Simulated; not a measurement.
# Li4Pr2, PBE: a self-consistent calculation at fixed positions

Program: an electronic-structure code (development build), plane waves with its own PAW datasets. The cell is a known structure type with other elements put in, at an estimated volume. It was generated, and needn't be a real material.

## Input

Lengths are in Å, energies in eV and positions fractional. Keys for the starting density, mixing and convergence are left out.

```yaml
crystal:
  lattice:
    - [0.0, 3.94961, 3.94961]
    - [3.94961, 0.0, 3.94961]
    - [3.94961, 3.94961, 0.0]
  atoms:
    - { symbol: Li, position: [0.625, 0.625, 0.625] }
    - { symbol: Li, position: [0.125, 0.625, 0.625] }
    - { symbol: Li, position: [0.625, 0.625, 0.125] }
    - { symbol: Li, position: [0.625, 0.125, 0.625] }
    - { symbol: Pr, position: [0.0, 0.0, 0.0] }
    - { symbol: Pr, position: [0.25, 0.25, 0.25] }
kpoints:
  mp_grid: { grid: [4, 4, 4], shift: [0.0, 0.0, 0.0] }
magnetization:
  spin_polarized: false
scf:
  occupations: { method: methfessel_paxton, width: 0.01 }
  lower_state_search: "off"
hamiltonian:
  pseudopotentials: { kind: paw }
  xc: pbe
basis:
  ecutwfc: 420
```

## Result

- Free energy: -14685.0566 eV per cell, -2447.5094 eV per atom (its zero depends on the PAW datasets)
- Energy extrapolated to zero smearing: -14685.0564 eV per cell
- Valence electrons: 38
- k-points at the start of the run: 8
- Spin: not polarised

Electrons near each atom are the smooth valence density's integral over a sphere (radii in Å: Li 1.40, Pr 1.40). The spheres may overlap, only waves up to 11 Å⁻¹ are summed, and the values aren't ionic charges.

| Atom | Electrons |
|---|---|
| Li 1 | 2.76 |
| Li 2 | 2.76 |
| Li 3 | 2.76 |
| Li 4 | 2.76 |
| Pr 5 | 10.50 |
| Pr 6 | 10.50 |

Long-wave Fourier components of the smooth valence density, as its integral over the cell times exp(-iG·r), in electrons:

| h k l | d, Å | Re | Im |
|---|---|---|---|
| 0 0 1 | 4.561 | 5.37 | -5.37 |
| 0 1 0 | 4.561 | 5.37 | -5.37 |
| 1 0 0 | 4.561 | 5.37 | -5.37 |
| 1 1 1 | 4.561 | 5.37 | 5.37 |
| 0 1 -1 | 2.793 | 9.94 | 0.00 |
| 1 0 -1 | 2.793 | 9.94 | 0.00 |
| 1 1 2 | 2.793 | 9.94 | 0.00 |
| 1 2 1 | 2.793 | 9.94 | 0.00 |
| 1 -1 0 | 2.793 | 9.94 | 0.00 |
| 2 1 1 | 2.793 | 9.94 | 0.00 |
| 1 1 -1 | 2.382 | 6.06 | -6.06 |
| 1 2 0 | 2.382 | 6.06 | 6.06 |
| 1 2 2 | 2.382 | 6.06 | -6.06 |
| 2 1 0 | 2.382 | 6.06 | 6.06 |

This state isn't known to be the ground state.
